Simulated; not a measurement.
# MgB2Te4Se4, RPBE: a self-consistent calculation at fixed positions

Program: an electronic-structure code (development build), plane waves with its own PAW datasets. The cell is a stack of two films. It was generated, and needn't be a real material.

## Input

Lengths are in Å, energies in eV and positions fractional. Keys for the starting density, mixing and convergence are left out.

```yaml
crystal:
  lattice:
    - [4.566796, 0.077916, 0.020946]
    - [-1.263372, 4.272255, 0.101954]
    - [0.07483, 0.404274, 16.671352]
  atoms:
    - { symbol: Mg, position: [0.789126, 0.422615, 0.052743] }
    - { symbol: B, position: [0.390005, 0.524531, 0.020732] }
    - { symbol: B, position: [0.709713, 0.866907, 0.028409] }
    - { symbol: Te, position: [0.78242, 0.30998, 0.623986] }
    - { symbol: Te, position: [0.921563, 0.212579, 0.908969] }
    - { symbol: Te, position: [0.316973, 0.785076, 0.468843] }
    - { symbol: Te, position: [0.398793, 0.683718, 0.196014] }
    - { symbol: Se, position: [0.093208, 0.683502, 0.716121] }
    - { symbol: Se, position: [0.298733, 0.429024, 0.811197] }
    - { symbol: Se, position: [0.563734, 0.135156, 0.38756] }
    - { symbol: Se, position: [0.769245, 0.898462, 0.286411] }
kpoints:
  mp_grid: { grid: [4, 4, 1], shift: [0.5, 0.0, 0.0] }
magnetization:
  spin_polarized: false
scf:
  occupations: { method: fermi_dirac }
  lower_state_search: "off"
hamiltonian:
  pseudopotentials: { kind: paw }
  xc: rpbe
basis:
  ecutwfc: 420
```

## Result

- Free energy: -52086.5927 eV per cell, -4735.1448 eV per atom (its zero depends on the PAW datasets)
- Energy extrapolated to zero smearing: -52086.4483 eV per cell
- Valence electrons: 144
- k-points at the start of the run: 8
- Spin: not polarised

Electrons near each atom are the smooth valence density's integral over a sphere (radii in Å: Mg 1.40, B 1.15, Te 1.40, Se 1.40). The spheres may overlap, only waves up to 11 Å⁻¹ are summed, and the values aren't ionic charges.

| Atom | Electrons |
|---|---|
| Mg 1 | 9.24 |
| B 2 | 2.44 |
| B 3 | 2.55 |
| Te 4 | 14.01 |
| Te 5 | 14.18 |
| Te 6 | 14.40 |
| Te 7 | 14.10 |
| Se 8 | 15.04 |
| Se 9 | 15.20 |
| Se 10 | 15.44 |
| Se 11 | 15.18 |

Long-wave Fourier components of the smooth valence density, as its integral over the cell times exp(-iG·r), in electrons:

| h k l | d, Å | Re | Im |
|---|---|---|---|
| 0 0 1 | 16.655 | -6.04 | 2.02 |
| 0 0 2 | 8.328 | -14.7 | 13.4 |
| 0 0 3 | 5.552 | 5.69 | -4.99 |
| 1 0 0 | 4.401 | -5.27 | 6.32 |
| 0 1 0 | 4.289 | -9.53 | 2.17 |
| 1 0 1 | 4.278 | 30.2 | 33.1 |
| 1 0 -1 | 4.231 | -3.39 | -27.1 |
| 0 1 1 | 4.204 | 2.31 | -36.9 |
| 0 0 4 | 4.164 | 1.13 | 8.91 |
| 0 1 -1 | 4.105 | -37.8 | 16.3 |
| 1 0 2 | 3.927 | 2.84 | 1.67 |
| 0 1 2 | 3.892 | 20.2 | 2.94 |
| 1 0 -2 | 3.855 | -9.18 | 16.4 |
| 0 1 -2 | 3.739 | -8.50 | -38.9 |

This state isn't known to be the ground state.
